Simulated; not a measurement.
# Ti2N2Br2, a composed functional: a self-consistent calculation at fixed positions

Program: an electronic-structure code (development build), plane waves with its own PAW datasets. The cell is strained, with displaced atoms. It was generated, and needn't be a real material.

## Input

Lengths are in Å, energies in eV and positions fractional. Keys for the starting density, mixing and convergence are left out.

```yaml
crystal:
  lattice:
    - [3.83943, 0.003051, 0.000542]
    - [0.002602, 3.27033, 0.002707]
    - [0.00115, 0.006736, 8.153935]
  atoms:
    - { symbol: Ti, position: [0.978513, 0.512222, 0.078385], spin: 1.0 }
    - { symbol: Ti, position: [0.513567, 0.983096, 0.916966], spin: 1.0 }
    - { symbol: "N", position: [0.98549, 0.989686, 0.936762], spin: 0.0 }
    - { symbol: "N", position: [0.496375, 0.489353, 0.029401], spin: 0.0 }
    - { symbol: Br, position: [0.985776, 0.997177, 0.316941], spin: 0.0 }
    - { symbol: Br, position: [0.526179, 0.527204, 0.663122], spin: 0.0 }
kpoints:
  mp_grid: { grid: [3, 3, 1], shift: [0, 0, 0] }
magnetization:
  spin_polarized: true
scf:
  occupations: { method: fermi_dirac }
hamiltonian:
  pseudopotentials: { kind: paw }
  xc: { exchange: pbesol, correlation: pbesol, exx: { coeff: 0.247 } }
basis:
  ecutwfc: 420
```

## Result

The hybrid ran on the mesh above. Its free energy and density were then corrected to a 5×6×3 mesh, by adding the change that a PBEsol run showed between the two meshes.

- Free energy: -11233.1516 eV per cell, -1872.1919 eV per atom (its zero depends on the PAW datasets)
- Valence electrons: 48
- k-points at the start of the run: 5
- Spin: collinear, with every site's spin moment under 0.01 μB

Electrons near each atom are the smooth valence density's integral over a sphere (radii in Å: Ti 1.40, N 1.02, Br 1.40). The spheres may overlap, only waves up to 11 Å⁻¹ are summed, and the values aren't ionic charges.

| Atom | Electrons |
|---|---|
| Ti 1 | 11.79 |
| Ti 2 | 12.24 |
| N 3 | 5.13 |
| N 4 | 5.23 |
| Br 5 | 6.15 |
| Br 6 | 6.14 |

Long-wave Fourier components of the smooth valence density, as the integral over the cell of the density times exp(-iG·r), in electrons:

| h k l | d, Å | Re | Im |
|---|---|---|---|
| 0 0 1 | 8.154 | 22.4 | 0.96 |
| 0 0 2 | 4.077 | 11.0 | 1.04 |
| 1 0 0 | 3.839 | -0.08 | 3.21 |
| 1 0 1 | 3.474 | -0.01 | -10.4 |
| 1 0 -1 | 3.473 | 0.41 | 13.2 |
| 0 1 0 | 3.270 | 0.02 | 2.05 |
| 0 1 1 | 3.037 | -0.66 | 4.65 |
| 0 1 -1 | 3.034 | 0.63 | -2.91 |
| 1 0 2 | 2.796 | -0.80 | -3.40 |
| 1 0 -2 | 2.795 | -1.19 | 4.65 |
| 0 0 3 | 2.718 | 9.26 | 2.22 |
| 0 1 2 | 2.553 | -1.56 | 17.3 |
| 0 1 -2 | 2.549 | -1.30 | -16.5 |
| 1 1 0 | 2.492 | -2.76 | -0.16 |

This state isn't known to be the ground state. A hybrid can settle in a wrong state on a partly filled d or f shell, so these values are doubtful.
